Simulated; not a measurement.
# Hg3Sc4, r2SCAN: a self-consistent calculation at fixed positions

Program: an electronic-structure code (development build), plane waves with its own PAW datasets. The cell is a crystal's, with a point defect. It was generated, and needn't be a real material.

## Input

Lengths are in Å, energies in eV and positions fractional. Keys for the starting density, mixing and convergence are left out.

```yaml
crystal:
  lattice:
    - [3.592194, 0.011704, -3.567973]
    - [0.036722, 7.19614, 0.013314]
    - [3.522592, 0.025018, 3.498371]
  atoms:
    - { symbol: Hg, position: [0.98928, 0.978481, 0.975202] }
    - { symbol: Hg, position: [0.055666, 0.465525, 0.025288] }
    - { symbol: Hg, position: [0.571142, 0.49806, 0.626687] }
    - { symbol: Sc, position: [0.02763, 0.246411, 0.477643] }
    - { symbol: Sc, position: [0.940076, 0.751449, 0.578695] }
    - { symbol: Sc, position: [0.544698, 0.2142, 0.954137] }
    - { symbol: Sc, position: [0.529728, 0.782605, 0.935153] }
kpoints:
  mp_grid: { grid: [4, 3, 4], shift: [0.5, 0.5, 0.5] }
magnetization:
  spin_polarized: false
scf:
  occupations: { method: fermi_dirac }
  lower_state_search: "off"
hamiltonian:
  pseudopotentials: { kind: paw }
  xc: r2scan
basis:
  ecutwfc: 500
```

## Result

- Free energy: -50045.4418 eV per cell, -7149.3488 eV per atom (its zero depends on the PAW datasets)
- Energy extrapolated to zero smearing: -50045.3483 eV per cell
- Valence electrons: 104
- k-points at the start of the run: 24
- Spin: not polarised

Electrons near each atom are the smooth valence density's integral over a sphere (radii in Å: Hg 1.40, Sc 1.40). The spheres may overlap, only waves up to 11 Å⁻¹ are summed, and the values aren't ionic charges.

| Atom | Electrons |
|---|---|
| Hg 1 | 18.85 |
| Hg 2 | 18.69 |
| Hg 3 | 18.87 |
| Sc 4 | 9.31 |
| Sc 5 | 9.54 |
| Sc 6 | 9.42 |
| Sc 7 | 9.53 |

Long-wave Fourier components of the smooth valence density, as its integral over the cell times exp(-iG·r), in electrons:

| h k l | d, Å | Re | Im |
|---|---|---|---|
| 0 1 0 | 7.196 | -13.5 | -1.62 |
| 1 0 0 | 5.063 | 17.1 | 8.41 |
| 0 0 1 | 4.964 | 21.3 | 20.7 |
| 1 1 0 | 4.150 | 7.26 | -1.17 |
| 1 -1 0 | 4.132 | 16.8 | 1.82 |
| 0 1 1 | 4.105 | 7.45 | -5.59 |
| 0 1 -1 | 4.067 | 20.2 | 4.55 |
| 0 2 0 | 3.598 | 13.7 | 9.79 |
| 1 0 1 | 3.557 | 2.68 | -17.9 |
| 1 0 -1 | 3.533 | 18.4 | 5.49 |
| 1 1 1 | 3.202 | -6.83 | 20.7 |
| 1 -1 -1 | 3.176 | -21.0 | -2.68 |
| 1 -1 1 | 3.175 | -4.44 | 22.0 |
| 1 1 -1 | 3.166 | -7.86 | -0.72 |

This state isn't known to be the ground state.
